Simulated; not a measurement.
# Ir2Cu2Zn, PBE: a self-consistent calculation at fixed positions

Program: an electronic-structure code (development build), plane waves with its own PAW datasets. The cell is a known structure type with other elements put in, then strained and with its atoms displaced. It was generated, and needn't be a real material.

## Input

Lengths are in Å, energies in eV and positions fractional. Keys for the starting density, mixing and convergence are left out.

```yaml
crystal:
  lattice:
    - [-0.006831, 3.204193, -0.00102]
    - [3.205255, -0.006831, 0.006682]
    - [1.584981, 1.600853, -6.856164]
  atoms:
    - { symbol: Ir, position: [0.394049, 0.365656, 0.250988] }
    - { symbol: Ir, position: [0.606019, 0.605737, 0.746668] }
    - { symbol: Cu, position: [0.746964, 0.258641, 0.480984] }
    - { symbol: Cu, position: [0.181654, 0.722921, 0.515297] }
    - { symbol: Zn, position: [0.973482, 0.037661, 0.022359] }
kpoints:
  mp_grid: { grid: [6, 6, 3], shift: [0.0, 0.5, 0.0] }
magnetization:
  spin_polarized: false
scf:
  occupations: { method: fermi_dirac }
  lower_state_search: "off"
hamiltonian:
  pseudopotentials: { kind: paw }
  xc: pbe
basis:
  ecutwfc: 420
```

## Result

- Free energy: -40435.0603 eV per cell, -8087.0121 eV per atom (its zero depends on the PAW datasets)
- Energy extrapolated to zero smearing: -40434.9690 eV per cell
- Valence electrons: 84
- k-points at the start of the run: 54
- Spin: not polarised

Electrons near each atom are the smooth valence density's integral over a sphere (radii in Å: Ir 1.40, Cu 1.40, Zn 1.40). The spheres may overlap, only waves up to 11 Å⁻¹ are summed, and the values aren't ionic charges.

| Atom | Electrons |
|---|---|
| Ir 1 | 16.16 |
| Ir 2 | 16.05 |
| Cu 3 | 19.94 |
| Cu 4 | 19.94 |
| Zn 5 | 11.22 |

Long-wave Fourier components of the smooth valence density, as its integral over the cell times exp(-iG·r), in electrons:

| h k l | d, Å | Re | Im |
|---|---|---|---|
| 0 0 1 | 6.859 | -25.1 | -1.96 |
| 0 0 2 | 3.429 | 16.2 | -2.16 |
| 0 1 0 | 3.124 | -9.91 | -3.59 |
| 1 0 1 | 3.121 | -6.70 | -0.51 |
| 1 0 0 | 3.120 | -1.82 | 2.78 |
| 0 1 1 | 3.118 | -5.68 | -4.53 |
| 0 1 -1 | 2.630 | 25.6 | 0.50 |
| 1 0 2 | 2.625 | 21.2 | -0.74 |
| 1 0 -1 | 2.623 | 9.99 | 0.48 |
| 0 1 2 | 2.619 | 22.3 | -2.27 |
| 0 0 3 | 2.286 | -16.5 | -3.73 |
| 1 -1 0 | 2.271 | -3.97 | -2.62 |
| 1 1 1 | 2.261 | -2.59 | -7.16 |
| 1 -1 1 | 2.158 | 28.8 | 6.14 |

This state isn't known to be the ground state.
